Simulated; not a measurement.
# ThSe, a composed functional: a self-consistent calculation at fixed positions

Program: an electronic-structure code (development build), plane waves with its own PAW datasets. The cell is a known structure type with other elements put in, at an estimated volume, with no exact symmetry. It was generated, and needn't be a real material.

## Input

Lengths are in Å, energies in eV and positions fractional. Keys for the starting density, mixing and convergence are left out.

```yaml
crystal:
  lattice:
    - [0.08060717, 3.02615257, 2.97612994]
    - [3.19175434, -0.03229402, 3.08903114]
    - [3.19305337, 3.14035281, -0.03359306]
  atoms:
    - { symbol: Th, position: [0.992037, 0.015798, 0.012862] }
    - { symbol: Se, position: [0.51959, 0.495549, 0.490887] }
kpoints:
  mp_grid: { grid: [5, 5, 5], shift: [0.5, 0.0, 0.0] }
magnetization:
  spin_polarized: false
scf:
  occupations: { method: fermi_dirac }
  lower_state_search: "off"
hamiltonian:
  pseudopotentials: { kind: paw }
  xc: { exchange: r2scan, correlation: pbe }
basis:
  ecutwfc: 500
```

## Result

- Free energy: -18723.2898 eV per cell, -9361.6449 eV per atom (its zero depends on the PAW datasets)
- Energy extrapolated to zero smearing: -18723.2580 eV per cell
- Valence electrons: 28
- k-points at the start of the run: 63
- Spin: not polarised

Electrons near each atom are the smooth valence density's integral over a sphere (radii in Å: Th 1.40, Se 1.40). The spheres may overlap, only waves up to 11 Å⁻¹ are summed, and the values aren't ionic charges.

| Atom | Electrons |
|---|---|
| Th 1 | 8.47 |
| Se 2 | 15.21 |

Long-wave Fourier components of the smooth valence density, as the integral over the cell of the density times exp(-iG·r), in electrons:

| h k l | d, Å | Re | Im |
|---|---|---|---|
| 0 0 1 | 3.636 | -6.92 | -1.14 |
| 0 1 0 | 3.635 | -6.94 | -0.88 |
| 1 1 1 | 3.581 | -6.99 | -0.22 |
| 1 0 0 | 3.460 | -6.95 | 1.72 |
| 0 1 1 | 3.150 | 15.3 | 0.20 |
| 1 0 1 | 3.096 | 15.0 | -0.85 |
| 1 1 0 | 3.046 | 14.8 | -1.23 |
| 1 1 2 | 2.239 | 10.4 | -0.19 |
| 0 1 -1 | 2.225 | 10.3 | -0.28 |
| 1 2 1 | 2.220 | 10.2 | -0.46 |
| 1 -1 0 | 2.179 | 9.91 | -1.05 |
| 1 0 -1 | 2.161 | 9.74 | -1.31 |
| 2 1 1 | 2.121 | 9.52 | -1.43 |
| 1 2 2 | 1.911 | -6.56 | -0.58 |

This state isn't known to be the ground state.
